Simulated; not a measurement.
# Cd4Ni2P4, r2SCAN with spin-orbit coupling: a self-consistent calculation at fixed positions

Program: an electronic-structure code (development build), plane waves with its own PAW datasets. The cell is a known structure type with other elements put in, then strained and with its atoms displaced. It was generated, and needn't be a real material.

## Input

Lengths are in Å, energies in eV and positions fractional. Keys for the starting density, mixing and convergence are left out.

```yaml
crystal:
  lattice:
    - [6.117642, -0.04443, 0.091415]
    - [3.105973, -6.343222, 0.138584]
    - [-0.080241, 0.076816, -5.343027]
  atoms:
    - { symbol: Cd, position: [0.818241, 0.410743, 0.757465] }
    - { symbol: Cd, position: [0.186313, 0.580274, 0.275078] }
    - { symbol: Cd, position: [0.422846, 0.152846, 0.73378] }
    - { symbol: Cd, position: [0.590778, 0.819832, 0.259628] }
    - { symbol: Ni, position: [0.99333, 0.018701, 0.978691] }
    - { symbol: Ni, position: [0.97949, 0.971317, 0.495804] }
    - { symbol: P, position: [0.273301, 0.815406, 0.749641] }
    - { symbol: P, position: [0.720175, 0.209532, 0.232583] }
    - { symbol: P, position: [0.073471, 0.207328, 0.231201] }
    - { symbol: P, position: [0.938675, 0.790871, 0.777189] }
kpoints:
  mp_grid: { grid: [4, 3, 4], shift: [0.0, 0.5, 0.0] }
magnetization:
  noncollinear: true
  spin_orbit: true
scf:
  occupations: { method: fermi_dirac }
hamiltonian:
  pseudopotentials: { kind: paw_fr }
  xc: r2scan
basis:
  ecutwfc: 500
```

## Result

- Free energy: -47761.2151 eV per cell, -4776.1215 eV per atom (its zero depends on the PAW datasets)
- Energy extrapolated to zero smearing: -47761.1356 eV per cell
- Valence electrons: 136
- k-points at the start of the run: 26
- Spin: spinor wavefunctions, with every site's spin moment under 0.01 μB

Electrons near each atom are the smooth valence density's integral over a sphere (radii in Å: Cd 1.40, Ni 1.38, P 1.39). The spheres may overlap, only waves up to 11 Å⁻¹ are summed, and the values aren't ionic charges.

| Atom | Electrons |
|---|---|
| Cd 1 | 18.55 |
| Cd 2 | 18.56 |
| Cd 3 | 18.57 |
| Cd 4 | 18.59 |
| Ni 5 | 18.82 |
| Ni 6 | 18.26 |
| P 7 | 5.05 |
| P 8 | 4.88 |
| P 9 | 4.85 |
| P 10 | 5.12 |

Long-wave Fourier components of the smooth valence density, as its integral over the cell times exp(-iG·r), in electrons:

| h k l | d, Å | Re | Im |
|---|---|---|---|
| 0 1 0 | 6.319 | 24.8 | 1.54 |
| 1 1 0 | 5.535 | 11.1 | 2.16 |
| 1 0 0 | 5.474 | 22.1 | 3.60 |
| 0 0 1 | 5.340 | -3.42 | 1.89 |
| 0 1 -1 | 4.137 | -32.2 | -10.6 |
| 0 1 1 | 4.022 | 33.1 | -1.18 |
| 1 1 -1 | 3.921 | -10.1 | -10.4 |
| 1 0 -1 | 3.850 | 11.6 | 0.47 |
| 1 0 1 | 3.796 | -7.26 | 3.75 |
| 1 1 1 | 3.769 | 15.4 | -7.23 |
| 1 2 0 | 3.492 | 8.01 | 2.94 |
| 1 -1 0 | 3.446 | 3.66 | 1.97 |
| 0 2 0 | 3.159 | 20.0 | 0.53 |
| 2 1 0 | 3.058 | 75.1 | 5.62 |

This state isn't known to be the ground state.
